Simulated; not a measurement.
# PtZn, PBE: a self-consistent calculation at fixed positions

Program: an electronic-structure code (development build), plane waves with its own PAW datasets. The cell is a known structure type with other elements put in, at an estimated volume. It was generated, and needn't be a real material.

## Input

Lengths are in Å, energies in eV and positions fractional. Keys for the starting density, mixing and convergence are left out.

```yaml
crystal:
  lattice:
    - [3.062604, 0.0, 0.0]
    - [0.0, 3.062604, 0.0]
    - [0.0, 0.0, 3.062604]
  atoms:
    - { symbol: Pt, position: [0.0, 0.0, 0.0] }
    - { symbol: Zn, position: [0.5, 0.5, 0.5] }
kpoints:
  mp_grid: { grid: [6, 6, 6], shift: [0.5, 0.5, 0.5] }
magnetization:
  spin_polarized: false
scf:
  occupations: { method: fermi_dirac }
  lower_state_search: "off"
hamiltonian:
  pseudopotentials: { kind: paw }
  xc: pbe
basis:
  ecutwfc: 420
```

## Result

- Free energy: -15843.0564 eV per cell, -7921.5282 eV per atom (its zero depends on the PAW datasets)
- Energy extrapolated to zero smearing: -15843.0377 eV per cell
- Valence electrons: 30
- k-points at the start of the run: 10
- Spin: not polarised

Electrons near each atom are the smooth valence density's integral over a sphere (radii in Å: Pt 1.40, Zn 1.40). The spheres may overlap, only waves up to 11 Å⁻¹ are summed, and the values aren't ionic charges.

| Atom | Electrons |
|---|---|
| Pt 1 | 17.10 |
| Zn 2 | 11.51 |

Long-wave Fourier components of the smooth valence density, as the integral over the cell of the density times exp(-iG·r), in electrons:

| h k l | d, Å | Re | Im |
|---|---|---|---|
| 0 0 1 | 3.063 | 2.54 | 0.00 |
| 0 1 0 | 3.063 | 2.54 | 0.00 |
| 1 0 0 | 3.063 | 2.54 | 0.00 |
| 0 1 1 | 2.166 | 14.0 | 0.00 |
| 0 1 -1 | 2.166 | 14.0 | 0.00 |
| 1 0 1 | 2.166 | 14.0 | 0.00 |
| 1 0 -1 | 2.166 | 14.0 | 0.00 |
| 1 1 0 | 2.166 | 14.0 | 0.00 |
| 1 -1 0 | 2.166 | 14.0 | 0.00 |
| 1 1 1 | 1.768 | -0.71 | 0.00 |
| 1 1 -1 | 1.768 | -0.71 | 0.00 |
| 1 -1 1 | 1.768 | -0.71 | 0.00 |
| 1 -1 -1 | 1.768 | -0.71 | 0.00 |
| 0 0 2 | 1.531 | 8.51 | 0.00 |

This state isn't known to be the ground state.
